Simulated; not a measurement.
# Cu4Sr2O6, r2SCAN: a self-consistent calculation at fixed positions

Program: an electronic-structure code (development build), plane waves with its own PAW datasets. The cell is disordered. It was generated, and needn't be a real material.

## Input

Lengths are in Å, energies in eV and positions fractional. Keys for the starting density, mixing and convergence are left out.

```yaml
crystal:
  lattice:
    - [7.064773, 0.128046, -0.024362]
    - [0.104198, 4.618203, 0.122635]
    - [-1.146879, 0.742071, 4.372145]
  atoms:
    - { symbol: Cu, position: [0.966368, 0.509571, 0.844795] }
    - { symbol: Cu, position: [0.855951, 0.472311, 0.308222] }
    - { symbol: Cu, position: [0.644324, 0.197875, 0.577225] }
    - { symbol: Cu, position: [0.310703, 0.425721, 0.40525] }
    - { symbol: Sr, position: [0.465892, 0.907397, 0.10483] }
    - { symbol: Sr, position: [0.091095, 0.935507, 0.430732] }
    - { symbol: O, position: [0.125659, 0.09884, 0.910433] }
    - { symbol: O, position: [0.485231, 0.621696, 0.72088] }
    - { symbol: O, position: [0.677768, 0.630701, 0.587151] }
    - { symbol: O, position: [0.881816, 0.011461, 0.916652] }
    - { symbol: O, position: [0.730683, 0.755239, 0.905204] }
    - { symbol: O, position: [0.37648, 0.431831, 0.998162] }
kpoints:
  mp_grid: { grid: [3, 4, 4], shift: [0.5, 0.5, 0.0] }
magnetization:
  spin_polarized: false
scf:
  occupations: { method: methfessel_paxton, width: 0.017 }
  lower_state_search: "off"
hamiltonian:
  pseudopotentials: { kind: paw }
  xc: r2scan
basis:
  ecutwfc: 500
```

## Result

- Free energy: -37029.5970 eV per cell, -3085.7998 eV per atom (its zero depends on the PAW datasets)
- Energy extrapolated to zero smearing: -37029.5971 eV per cell
- Valence electrons: 132
- k-points at the start of the run: 24
- Spin: not polarised

Electrons near each atom are the smooth valence density's integral over a sphere (radii in Å: Cu 1.40, Sr 1.40, O 0.95). The spheres may overlap, only waves up to 11 Å⁻¹ are summed, and the values aren't ionic charges.

| Atom | Electrons |
|---|---|
| Cu 1 | 18.64 |
| Cu 2 | 18.72 |
| Cu 3 | 18.71 |
| Cu 4 | 18.68 |
| Sr 5 | 8.32 |
| Sr 6 | 8.26 |
| O 7 | 5.62 |
| O 8 | 5.61 |
| O 9 | 5.71 |
| O 10 | 5.59 |
| O 11 | 5.70 |
| O 12 | 5.58 |

Long-wave Fourier components of the smooth valence density, as its integral over the cell times exp(-iG·r), in electrons:

| h k l | d, Å | Re | Im |
|---|---|---|---|
| 1 0 0 | 6.812 | 5.08 | 14.9 |
| 0 1 0 | 4.526 | -33.2 | -12.0 |
| 0 0 1 | 4.346 | -12.6 | 5.80 |
| 1 0 -1 | 4.198 | 26.4 | -4.40 |
| 1 1 0 | 3.937 | -10.6 | 2.07 |
| 1 -1 0 | 3.622 | -6.69 | -4.79 |
| 0 1 1 | 3.501 | 5.99 | 22.5 |
| 2 0 0 | 3.406 | 0.47 | 14.9 |
| 1 -1 -1 | 3.310 | 6.45 | 8.74 |
| 1 0 1 | 3.293 | 3.64 | -1.76 |
| 2 0 -1 | 3.106 | -1.11 | -1.22 |
| 1 1 1 | 2.949 | -19.9 | -13.6 |
| 1 1 -1 | 2.888 | -11.6 | -16.0 |
| 0 1 -1 | 2.864 | 12.1 | 8.90 |

This state isn't known to be the ground state.
